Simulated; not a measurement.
# WCs2P6, r2SCAN: a self-consistent calculation at fixed positions

Program: an electronic-structure code (development build), plane waves with its own PAW datasets. The cell is a known structure type with other elements put in, at an estimated volume. It was generated, and needn't be a real material.

## Input

Lengths are in Å, energies in eV and positions fractional. Keys for the starting density, mixing and convergence are left out.

```yaml
crystal:
  lattice:
    - [0.0, 4.67429045, 4.67429045]
    - [4.67429045, 0.0, 4.67429045]
    - [4.67429045, 4.67429045, 0.0]
  atoms:
    - { symbol: W, position: [0.0, 0.0, 0.0] }
    - { symbol: Cs, position: [0.25, 0.25, 0.25] }
    - { symbol: Cs, position: [0.75, 0.75, 0.75] }
    - { symbol: P, position: [0.237, 0.763, 0.763] }
    - { symbol: P, position: [0.763, 0.237, 0.763] }
    - { symbol: P, position: [0.763, 0.237, 0.237] }
    - { symbol: P, position: [0.237, 0.763, 0.237] }
    - { symbol: P, position: [0.763, 0.763, 0.237] }
    - { symbol: P, position: [0.237, 0.237, 0.763] }
kpoints:
  mp_grid: { grid: [4, 4, 4], shift: [0.0, 0.0, 0.0] }
magnetization:
  spin_polarized: false
scf:
  occupations: { method: fermi_dirac, width: 0.0127 }
  lower_state_search: "off"
hamiltonian:
  pseudopotentials: { kind: paw }
  xc: r2scan
basis:
  ecutwfc: 500
```

## Result

- Free energy: -26317.3444 eV per cell, -2924.1494 eV per atom (its zero depends on the PAW datasets)
- Energy extrapolated to zero smearing: -26317.3412 eV per cell
- Valence electrons: 62
- k-points at the start of the run: 8
- Spin: not polarised

Electrons near each atom are the smooth valence density's integral over a sphere (radii in Å: W 1.40, Cs 1.40, P 1.39). The spheres may overlap, only waves up to 11 Å⁻¹ are summed, and the values aren't ionic charges.

| Atom | Electrons |
|---|---|
| W 1 | 13.63 |
| Cs 2 | 6.78 |
| Cs 3 | 6.78 |
| P 4 | 4.45 |
| P 5 | 4.45 |
| P 6 | 4.45 |
| P 7 | 4.45 |
| P 8 | 4.45 |
| P 9 | 4.45 |

Long-wave Fourier components of the smooth valence density, as its integral over the cell times exp(-iG·r), in electrons:

| h k l | d, Å | Re | Im |
|---|---|---|---|
| 0 0 1 | 5.397 | 13.0 | 0.00 |
| 0 1 0 | 5.397 | 13.0 | 0.00 |
| 1 0 0 | 5.397 | 13.0 | 0.00 |
| 1 1 1 | 5.397 | 13.0 | 0.00 |
| 0 1 1 | 4.674 | 6.16 | 0.00 |
| 1 0 1 | 4.674 | 6.16 | 0.00 |
| 1 1 0 | 4.674 | 6.16 | 0.00 |
| 0 1 -1 | 3.305 | 11.3 | 0.00 |
| 1 0 -1 | 3.305 | 11.3 | 0.00 |
| 1 1 2 | 3.305 | 11.3 | 0.00 |
| 1 2 1 | 3.305 | 11.3 | 0.00 |
| 1 -1 0 | 3.305 | 11.3 | 0.00 |
| 2 1 1 | 3.305 | 11.3 | 0.00 |
| 0 1 2 | 2.819 | 6.54 | 0.00 |

This state isn't known to be the ground state.
